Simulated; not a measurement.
# O6Ti2B2, PBEsol +U: a self-consistent calculation at fixed positions

Program: an electronic-structure code (development build), plane waves with its own PAW datasets. The cell is strained, with displaced atoms. It was generated, and needn't be a real material.

## Input

Lengths are in Å, energies in eV and positions fractional. Keys for the starting density, mixing and convergence are left out.

```yaml
crystal:
  lattice:
    - [2.373256, 4.141074, -0.134248]
    - [-2.291707, 4.093992, -0.005479]
    - [-0.164519, -2.831057, 5.131644]
  atoms:
    - { symbol: O, position: [0.969939, 0.22314, 0.742805] }
    - { symbol: O, position: [0.529783, 0.954838, 0.754791] }
    - { symbol: O, position: [0.244492, 0.529612, 0.733738] }
    - { symbol: O, position: [0.065519, 0.737867, 0.253348] }
    - { symbol: O, position: [0.418698, 0.087077, 0.241314] }
    - { symbol: O, position: [0.756787, 0.461461, 0.238722] }
    - { symbol: Ti, position: [0.001254, 0.955922, 0.987681] }
    - { symbol: Ti, position: [0.506278, 0.480522, 0.486895] }
    - { symbol: B, position: [0.227859, 0.277315, 0.760119] }
    - { symbol: B, position: [0.752822, 0.764229, 0.245808] }
kpoints:
  mp_grid: { grid: [5, 5, 4], shift: [0.5, 0.0, 0.0] }
magnetization:
  spin_polarized: true
  magnetic_field: -3.71
scf:
  occupations: { method: fermi_dirac }
hamiltonian:
  pseudopotentials: { kind: paw }
  xc: pbesol
  hubbard:
    projectors: all-electron-ortho-atomic
    sites: [{ species: Ti, l: d, u_eff: 2.12 }]
basis:
  ecutwfc: 420
```

## Result

- Free energy: -8625.3365 eV per cell, -862.5336 eV per atom (its zero depends on the PAW datasets)
- Energy extrapolated to zero smearing: -8625.3360 eV per cell
- Valence electrons: 66
- k-points at the start of the run: 51
- Spin: collinear
- Total spin moment of the cell: about -2.0 μB

Electrons near each atom are the smooth valence density's integral over a sphere (radii in Å: O 0.95, Ti 1.40, B 1.15). The spheres may overlap, only waves up to 11 Å⁻¹ are summed, and the values aren't ionic charges. The spin moments are the program's own, from other spheres that don't overlap.

| Atom | Electrons | Spin moment, μB |
|---|---|---|
| O 1 | 5.92 | 0.00 |
| O 2 | 5.83 | 0.01 |
| O 3 | 5.95 | 0.01 |
| O 4 | 5.90 | 0.01 |
| O 5 | 5.81 | 0.02 |
| O 6 | 5.82 | 0.01 |
| Ti 7 | 11.12 | -0.72 |
| Ti 8 | 11.28 | -0.69 |
| B 9 | 5.59 | 0.00 |
| B 10 | 4.55 | -0.01 |

Long-wave Fourier components of the smooth valence density, as its integral over the cell times exp(-iG·r), in electrons:

| h k l | d, Å | Re | Im |
|---|---|---|---|
| 0 0 1 | 5.077 | 0.11 | -0.01 |
| 1 1 -1 | 4.006 | -1.25 | 1.04 |
| 0 1 0 | 3.919 | -0.70 | -0.21 |
| 1 0 0 | 3.886 | 0.92 | -2.37 |
| 1 0 -1 | 3.701 | 9.00 | -0.89 |
| 1 1 0 | 3.571 | 8.17 | 2.77 |
| 0 1 -1 | 3.513 | 9.74 | 0.36 |
| 1 1 -2 | 2.842 | 20.1 | 0.49 |
| 0 1 1 | 2.808 | 18.9 | 4.84 |
| 1 0 1 | 2.701 | 17.7 | 1.28 |
| 0 0 2 | 2.539 | -13.0 | 0.35 |
| 1 0 -2 | 2.521 | -0.47 | 2.40 |
| 1 1 1 | 2.411 | -0.54 | 0.37 |
| 0 1 -2 | 2.394 | 0.96 | 0.99 |

This state isn't known to be the ground state.
